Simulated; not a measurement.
# Ga4Ti2Er, PBE: a self-consistent calculation at fixed positions

Program: an electronic-structure code (development build), plane waves with its own PAW datasets. The cell is strained, with displaced atoms. It was generated, and needn't be a real material.

## Input

Lengths are in Å, energies in eV and positions fractional. Keys for the starting density, mixing and convergence are left out.

```yaml
crystal:
  lattice:
    - [0.03565, -0.050127, 5.499529]
    - [3.392833, -3.403935, 2.802344]
    - [3.312071, 3.358823, -2.758639]
  atoms:
    - { symbol: Ga, position: [0.289914, 0.032499, 0.566517] }
    - { symbol: Ga, position: [0.295281, 0.418576, 0.056908] }
    - { symbol: Ga, position: [0.630856, 0.009967, 0.373982] }
    - { symbol: Ga, position: [0.65919, 0.624067, 0.956037] }
    - { symbol: Ti, position: [0.796291, 0.486764, 0.515775] }
    - { symbol: Ti, position: [0.219483, 0.477433, 0.458491] }
    - { symbol: Er, position: [0.973415, 0.959157, 0.02327] }
kpoints:
  mp_grid: { grid: [4, 4, 4], shift: [0.5, 0.5, 0.5] }
magnetization:
  spin_polarized: false
scf:
  occupations: { method: fermi_dirac }
  lower_state_search: "off"
hamiltonian:
  pseudopotentials: { kind: paw }
  xc: pbe
basis:
  ecutwfc: 420
```

## Result

- Free energy: -32218.9530 eV per cell, -4602.7076 eV per atom (its zero depends on the PAW datasets)
- Energy extrapolated to zero smearing: -32218.6113 eV per cell
- Valence electrons: 98
- k-points at the start of the run: 32
- Spin: not polarised

Electrons near each atom are the smooth valence density's integral over a sphere (radii in Å: Ga 1.40, Ti 1.40, Er 1.40). The spheres may overlap, only waves up to 11 Å⁻¹ are summed, and the values aren't ionic charges.

| Atom | Electrons |
|---|---|
| Ga 1 | 12.39 |
| Ga 2 | 12.42 |
| Ga 3 | 12.33 |
| Ga 4 | 12.16 |
| Ti 5 | 10.99 |
| Ti 6 | 11.15 |
| Er 7 | 20.17 |

Long-wave Fourier components of the smooth valence density, as its integral over the cell times exp(-iG·r), in electrons:

| h k l | d, Å | Re | Im |
|---|---|---|---|
| 0 1 0 | 4.775 | 2.76 | 1.88 |
| 0 0 1 | 4.712 | 2.16 | -8.44 |
| 1 1 -1 | 4.292 | 4.86 | 8.97 |
| 1 1 0 | 4.278 | -5.03 | 5.56 |
| 1 0 -1 | 4.225 | 11.0 | 4.99 |
| 1 0 0 | 4.216 | 3.00 | -1.14 |
| 0 1 -1 | 3.356 | 3.28 | 12.9 |
| 0 1 1 | 3.352 | -2.34 | 7.15 |
| 2 1 -1 | 2.749 | 29.7 | 16.2 |
| 1 2 -1 | 2.670 | 23.6 | 8.21 |
| 1 2 0 | 2.666 | 16.8 | 7.67 |
| 1 1 -2 | 2.635 | 8.19 | 4.87 |
| 1 1 1 | 2.626 | 34.7 | 9.00 |
| 1 -1 -1 | 2.622 | 21.5 | 3.65 |

This state isn't known to be the ground state.
